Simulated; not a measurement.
# SbO6EuBa2, PBE +U: a self-consistent calculation at fixed positions

Program: an electronic-structure code (development build), plane waves with its own PAW datasets. The cell is strained, with displaced atoms. It was generated, and needn't be a real material.

## Input

Lengths are in Å, energies in eV and positions fractional. Keys for the starting density, mixing and convergence are left out.

```yaml
crystal:
  lattice:
    - [0.042615, 4.114873, 4.075922]
    - [4.357804, -0.159108, 4.277645]
    - [4.21387, 4.172663, -0.015175]
  atoms:
    - { symbol: Sb, position: [0.984797, 0.009879, 0.957945] }
    - { symbol: O, position: [0.79122, 0.237231, 0.247996] }
    - { symbol: O, position: [0.237346, 0.80429, 0.218019] }
    - { symbol: O, position: [0.253225, 0.746137, 0.730282] }
    - { symbol: O, position: [0.77737, 0.228897, 0.746147] }
    - { symbol: O, position: [0.237066, 0.220149, 0.776425] }
    - { symbol: O, position: [0.765583, 0.769261, 0.206944] }
    - { symbol: Eu, position: [0.531373, 0.496838, 0.457363] }
    - { symbol: Ba, position: [0.234483, 0.254224, 0.235372] }
    - { symbol: Ba, position: [0.740708, 0.768911, 0.727181] }
kpoints:
  mp_grid: { grid: [4, 4, 4], shift: [0.5, 0.0, 0.5] }
magnetization:
  spin_polarized: true
scf:
  occupations: { method: cold, width: 0.0339 }
hamiltonian:
  pseudopotentials: { kind: paw }
  xc: pbe
  hubbard: { projectors: atomic, sites: [{ species: Eu, l: f, u_eff: 3.65 }] }
basis:
  ecutwfc: 420
```

## Result

- Free energy: -30561.5748 eV per cell, -3056.1575 eV per atom (its zero depends on the PAW datasets)
- Energy extrapolated to zero smearing: -30561.5748 eV per cell
- Valence electrons: 88
- k-points at the start of the run: 32
- Spin: collinear
- Total spin moment of the cell: about 6.0 μB

Electrons near each atom are the smooth valence density's integral over a sphere (radii in Å: Sb 1.40, O 0.95, Eu 1.40, Ba 1.40). The spheres may overlap, only waves up to 11 Å⁻¹ are summed, and the values aren't ionic charges. The spin moments are the program's own, from other spheres that don't overlap.

| Atom | Electrons | Spin moment, μB |
|---|---|---|
| Sb 1 | 14.09 | 0.00 |
| O 2 | 5.73 | -0.03 |
| O 3 | 5.65 | -0.02 |
| O 4 | 5.68 | -0.02 |
| O 5 | 5.87 | -0.01 |
| O 6 | 5.71 | -0.01 |
| O 7 | 5.77 | -0.01 |
| Eu 8 | 15.17 | 5.72 |
| Ba 9 | 7.39 | 0.00 |
| Ba 10 | 7.37 | 0.00 |

Eigenvalues of the Hubbard occupation matrices (spin up; spin down):

- Eu 8 4f: 0.13 1.00 1.00 1.00 1.00 1.00 1.00; 0.00 0.01 0.01 0.02 0.03 0.03 0.05

Long-wave Fourier components of the smooth valence density, as its integral over the cell times exp(-iG·r), in electrons:

| h k l | d, Å | Re | Im |
|---|---|---|---|
| 0 1 0 | 5.072 | 3.68 | -1.18 |
| 0 0 1 | 4.848 | 0.96 | -0.32 |
| 1 1 1 | 4.823 | -4.08 | 2.08 |
| 1 0 0 | 4.757 | 2.59 | 3.24 |
| 0 1 1 | 4.261 | 21.9 | 4.90 |
| 1 0 1 | 4.218 | 22.1 | 1.53 |
| 1 1 0 | 4.177 | 22.5 | -4.62 |
| 1 2 1 | 3.049 | 15.9 | 0.93 |
| 0 1 -1 | 3.047 | 16.7 | -4.65 |
| 1 -1 0 | 3.031 | 16.7 | 1.19 |
| 1 1 2 | 2.965 | 13.7 | 9.61 |
| 1 0 -1 | 2.920 | 14.9 | -4.97 |
| 2 1 1 | 2.896 | 14.2 | 2.28 |
| 0 2 1 | 2.623 | 3.26 | -1.67 |

This state isn't known to be the ground state.
